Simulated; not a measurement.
# Si4Re4La2, a composed functional +U: a self-consistent calculation at fixed positions

Program: an electronic-structure code (development build), plane waves with its own PAW datasets. The cell is strained, with displaced atoms. It was generated, and needn't be a real material.

## Input

Lengths are in Å, energies in eV and positions fractional. Keys for the starting density, mixing and convergence are left out.

```yaml
crystal:
  lattice:
    - [-0.016213, 4.26908, -0.044872]
    - [4.310825, -0.016568, -0.009687]
    - [2.171364, 2.240126, -10.779077]
  atoms:
    - { symbol: Si, position: [0.613058, 0.381371, 0.285164] }
    - { symbol: Si, position: [0.395544, 0.64959, 0.710085] }
    - { symbol: Re, position: [0.948368, 0.716532, 0.567444] }
    - { symbol: Re, position: [0.025684, 0.286706, 0.430765] }
    - { symbol: Re, position: [0.456317, 0.211629, 0.574615] }
    - { symbol: Re, position: [0.535857, 0.799544, 0.418796] }
    - { symbol: La, position: [0.155815, 0.907819, 0.173552] }
    - { symbol: La, position: [0.841914, 0.105574, 0.828652] }
    - { symbol: Si, position: [0.712208, 0.457535, 0.071591] }
    - { symbol: Si, position: [0.283169, 0.529227, 0.931224] }
kpoints:
  mp_grid: { grid: [4, 4, 2], shift: [0.0, 0.0, 0.0] }
magnetization:
  spin_polarized: false
scf:
  occupations: { method: fermi_dirac }
  lower_state_search: "off"
hamiltonian:
  pseudopotentials: { kind: paw }
  xc: { exchange: r2scan, correlation: pbe }
  hubbard:
    projectors: all-electron-ortho-atomic
    sites: [{ species: La, l: f, u_eff: 5.47 }]
basis:
  ecutwfc: 500
```

## Result

- Free energy: -58603.3819 eV per cell, -5860.3382 eV per atom (its zero depends on the PAW datasets)
- Energy extrapolated to zero smearing: -58603.3244 eV per cell
- Valence electrons: 98
- k-points at the start of the run: 20
- Spin: not polarised

Electrons near each atom are the smooth valence density's integral over a sphere (radii in Å: Si 1.40, Re 1.40, La 1.40). The spheres may overlap, only waves up to 11 Å⁻¹ are summed, and the values aren't ionic charges.

| Atom | Electrons |
|---|---|
| Si 1 | 3.71 |
| Si 2 | 3.66 |
| Re 3 | 13.75 |
| Re 4 | 13.76 |
| Re 5 | 13.73 |
| Re 6 | 13.72 |
| La 7 | 8.17 |
| La 8 | 8.15 |
| Si 9 | 3.40 |
| Si 10 | 3.36 |

Eigenvalues of the Hubbard occupation matrices (for one spin):

- La 7 4f: 0.00 0.00 0.01 0.01 0.01 0.01 0.01
- La 8 4f: 0.00 0.00 0.01 0.01 0.01 0.01 0.01

Long-wave Fourier components of the smooth valence density, as its integral over the cell times exp(-iG·r), in electrons:

| h k l | d, Å | Re | Im |
|---|---|---|---|
| 0 0 1 | 10.750 | -36.9 | -0.82 |
| 0 0 2 | 5.375 | 19.7 | 0.66 |
| 0 1 1 | 4.230 | 4.85 | -0.55 |
| 0 1 0 | 4.223 | 4.51 | -0.49 |
| 1 0 1 | 4.204 | -1.81 | -0.95 |
| 1 0 0 | 4.170 | 2.58 | 1.33 |
| 1 0 2 | 3.702 | -5.70 | 0.60 |
| 0 1 2 | 3.701 | -0.26 | -0.38 |
| 0 1 -1 | 3.687 | -2.87 | 0.15 |
| 1 0 -1 | 3.634 | 5.96 | -0.97 |
| 0 0 3 | 3.583 | -14.7 | 0.08 |
| 1 0 3 | 3.062 | -6.53 | -0.35 |
| 0 1 3 | 3.051 | -6.78 | 0.74 |
| 1 -1 0 | 3.045 | -0.27 | -0.01 |

This state isn't known to be the ground state.
